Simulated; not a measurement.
# SbSc, PBE: a self-consistent calculation at fixed positions

Program: an electronic-structure code (development build), plane waves with its own PAW datasets. The cell matches entry 1527139 of the Crystallography Open Database, at 0.987 times its volume per atom.

## Input

Lengths are in Å, energies in eV and positions fractional. Keys for the starting density, mixing and convergence are left out.

```yaml
crystal:
  lattice:
    - [0.0, 2.912716, 2.912716]
    - [2.912716, 0.0, 2.912716]
    - [2.912716, 2.912716, 0.0]
  atoms:
    - { symbol: Sb, position: [0.5, 0.5, 0.5] }
    - { symbol: Sc, position: [0.0, 0.0, 0.0] }
kpoints:
  mp_grid: { grid: [5, 5, 5], shift: [0.0, 0.0, 0.0] }
magnetization:
  spin_polarized: false
scf:
  occupations: { method: fermi_dirac }
  lower_state_search: "off"
hamiltonian:
  pseudopotentials: { kind: paw }
  xc: pbe
basis:
  ecutwfc: 420
```

## Result

- Free energy: -8622.1796 eV per cell, -4311.0898 eV per atom (its zero depends on the PAW datasets)
- Energy extrapolated to zero smearing: -8622.1719 eV per cell
- Valence electrons: 26
- k-points at the start of the run: 10
- Spin: not polarised

Electrons near each atom are the smooth valence density's integral over a sphere (radii in Å: Sb 1.40, Sc 1.40). The spheres may overlap, only waves up to 11 Å⁻¹ are summed, and the values aren't ionic charges.

| Atom | Electrons |
|---|---|
| Sb 1 | 13.34 |
| Sc 2 | 9.51 |

Long-wave Fourier components of the smooth valence density, as its integral over the cell times exp(-iG·r), in electrons:

| h k l | d, Å | Re | Im |
|---|---|---|---|
| 0 0 1 | 3.363 | -2.89 | 0.00 |
| 0 1 0 | 3.363 | -2.89 | 0.00 |
| 1 0 0 | 3.363 | -2.89 | 0.00 |
| 1 1 1 | 3.363 | -2.89 | 0.00 |
| 0 1 1 | 2.913 | 14.8 | 0.00 |
| 1 0 1 | 2.913 | 14.8 | 0.00 |
| 1 1 0 | 2.913 | 14.8 | 0.00 |
| 0 1 -1 | 2.060 | 10.3 | 0.00 |
| 1 0 -1 | 2.060 | 10.3 | 0.00 |
| 1 1 2 | 2.060 | 10.3 | 0.00 |
| 1 2 1 | 2.060 | 10.3 | 0.00 |
| 1 -1 0 | 2.060 | 10.3 | 0.00 |
| 2 1 1 | 2.060 | 10.3 | 0.00 |
| 0 1 2 | 1.756 | -1.53 | 0.00 |

This state isn't known to be the ground state.
